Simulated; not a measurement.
# Dy4N4, PBE: a self-consistent calculation at fixed positions

Program: an electronic-structure code (development build), plane waves with its own PAW datasets. The cell is strained, with displaced atoms. It was generated, and needn't be a real material.

## Input

Lengths are in Å, energies in eV and positions fractional. Keys for the starting density, mixing and convergence are left out.

```yaml
crystal:
  lattice:
    - [-2.496968, -0.029519, 2.519858]
    - [2.454181, -4.932114, 2.536109]
    - [2.544639, 4.963534, 2.508492]
  atoms:
    - { symbol: Dy, position: [0.980196, 0.022726, 0.010389], spin: 5.0 }
    - { symbol: Dy, position: [0.039808, 0.5067, 0.468937], spin: -5.0 }
    - { symbol: Dy, position: [0.506028, 0.001716, 0.470527], spin: 5.0 }
    - { symbol: Dy, position: [0.473523, 0.516471, 0.989542], spin: -5.0 }
    - { symbol: "N", position: [0.977024, 0.224664, 0.725352], spin: 0.0 }
    - { symbol: "N", position: [0.002798, 0.747889, 0.241341], spin: 0.0 }
    - { symbol: "N", position: [0.507548, 0.241524, 0.267897], spin: 0.0 }
    - { symbol: "N", position: [0.494155, 0.72087, 0.706556], spin: 0.0 }
kpoints:
  mp_grid: { grid: [5, 3, 3], shift: [0.0, 0.0, 0.5] }
magnetization:
  spin_polarized: true
scf:
  occupations: { method: gaussian, width: 0.0285 }
hamiltonian:
  pseudopotentials: { kind: paw }
  xc: pbe
basis:
  ecutwfc: 420
```

## Result

- Free energy: -43968.3019 eV per cell, -5496.0377 eV per atom (its zero depends on the PAW datasets)
- Energy extrapolated to zero smearing: -43968.3014 eV per cell
- Valence electrons: 100
- k-points at the start of the run: 23
- Spin: collinear
- Total spin moment of the cell: about 0.0 μB

Electrons near each atom are the smooth valence density's integral over a sphere (radii in Å: Dy 1.40, N 1.02). The spheres may overlap, only waves up to 11 Å⁻¹ are summed, and the values aren't ionic charges. The spin moments are the program's own, from other spheres that don't overlap.

| Atom | Electrons | Spin moment, μB |
|---|---|---|
| Dy 1 | 17.84 | 4.76 |
| Dy 2 | 17.95 | -4.85 |
| Dy 3 | 17.96 | 4.84 |
| Dy 4 | 17.82 | -4.78 |
| N 5 | 4.71 | 0.02 |
| N 6 | 4.83 | 0.01 |
| N 7 | 4.86 | 0.01 |
| N 8 | 4.74 | -0.02 |

Long-wave Fourier components of the smooth valence density, as its integral over the cell times exp(-iG·r), in electrons:

| h k l | d, Å | Re | Im |
|---|---|---|---|
| 0 0 1 | 5.794 | -1.75 | -6.62 |
| 0 1 0 | 5.745 | 0.01 | -0.14 |
| 0 1 -1 | 4.947 | -0.03 | 1.34 |
| 0 1 1 | 3.551 | -0.02 | -2.69 |
| 1 0 0 | 3.547 | -0.37 | -2.97 |
| 1 1 0 | 3.042 | 2.40 | 5.12 |
| 1 0 -1 | 3.028 | 2.06 | 3.67 |
| 1 0 1 | 3.022 | 0.94 | 0.36 |
| 0 1 -2 | 3.002 | -1.47 | 3.45 |
| 1 -1 0 | 2.995 | -0.51 | 9.55 |
| 0 2 -1 | 2.981 | -0.21 | -0.11 |
| 1 1 -1 | 2.906 | 33.7 | -8.61 |
| 0 0 2 | 2.897 | 34.2 | 6.68 |
| 0 2 0 | 2.872 | 34.8 | -9.96 |

This state isn't known to be the ground state. An open f shell has many self-consistent states, and a run often ends in a higher one.
